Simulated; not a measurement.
# Y2Ir4, r2SCAN: a self-consistent calculation at fixed positions

Program: an electronic-structure code (development build), plane waves with its own PAW datasets. The cell is strained, with displaced atoms. It was generated, and needn't be a real material.

## Input

Lengths are in Å, energies in eV and positions fractional. Keys for the starting density, mixing and convergence are left out.

```yaml
crystal:
  lattice:
    - [0.019166, 3.646479, 3.743544]
    - [3.77964, -0.138738, 3.901447]
    - [3.689456, 3.714198, -0.048553]
  atoms:
    - { symbol: "Y", position: [0.018545, 0.038831, 0.945834] }
    - { symbol: "Y", position: [0.211722, 0.322717, 0.246069] }
    - { symbol: Ir, position: [0.673675, 0.535311, 0.640351] }
    - { symbol: Ir, position: [0.062255, 0.629719, 0.658079] }
    - { symbol: Ir, position: [0.604892, 0.60274, 0.113085] }
    - { symbol: Ir, position: [0.658083, 0.125074, 0.641391] }
kpoints:
  mp_grid: { grid: [4, 4, 4], shift: [0.5, 0.0, 0.0] }
magnetization:
  spin_polarized: false
scf:
  occupations: { method: fermi_dirac, width: 0.0626 }
  lower_state_search: "off"
hamiltonian:
  pseudopotentials: { kind: paw }
  xc: r2scan
basis:
  ecutwfc: 500
```

## Result

- Free energy: -55516.0627 eV per cell, -9252.6771 eV per atom (its zero depends on the PAW datasets)
- Energy extrapolated to zero smearing: -55516.0414 eV per cell
- Valence electrons: 90
- k-points at the start of the run: 32
- Spin: not polarised

Electrons near each atom are the smooth valence density's integral over a sphere (radii in Å: Y 1.40, Ir 1.40). The spheres may overlap, only waves up to 11 Å⁻¹ are summed, and the values aren't ionic charges.

| Atom | Electrons |
|---|---|
| Y 1 | 9.10 |
| Y 2 | 9.16 |
| Ir 3 | 16.67 |
| Ir 4 | 16.44 |
| Ir 5 | 16.29 |
| Ir 6 | 16.40 |

Long-wave Fourier components of the smooth valence density, as its integral over the cell times exp(-iG·r), in electrons:

| h k l | d, Å | Re | Im |
|---|---|---|---|
| 0 1 0 | 4.504 | -19.4 | 2.51 |
| 0 0 1 | 4.362 | -6.57 | 17.7 |
| 1 1 1 | 4.290 | -8.43 | -10.6 |
| 1 0 0 | 4.263 | -2.29 | 17.3 |
| 1 1 0 | 3.841 | 4.22 | -1.16 |
| 1 0 1 | 3.745 | -13.0 | 0.84 |
| 0 1 1 | 3.723 | 1.86 | 4.70 |
| 0 1 -1 | 2.757 | 5.96 | 0.81 |
| 1 2 1 | 2.712 | 9.59 | -1.99 |
| 1 -1 0 | 2.664 | 5.61 | -5.08 |
| 1 0 -1 | 2.637 | 9.52 | -9.19 |
| 1 1 2 | 2.617 | 8.36 | -7.33 |
| 2 1 1 | 2.612 | 7.85 | -3.99 |
| 1 2 0 | 2.363 | 11.1 | 12.6 |

This state isn't known to be the ground state.
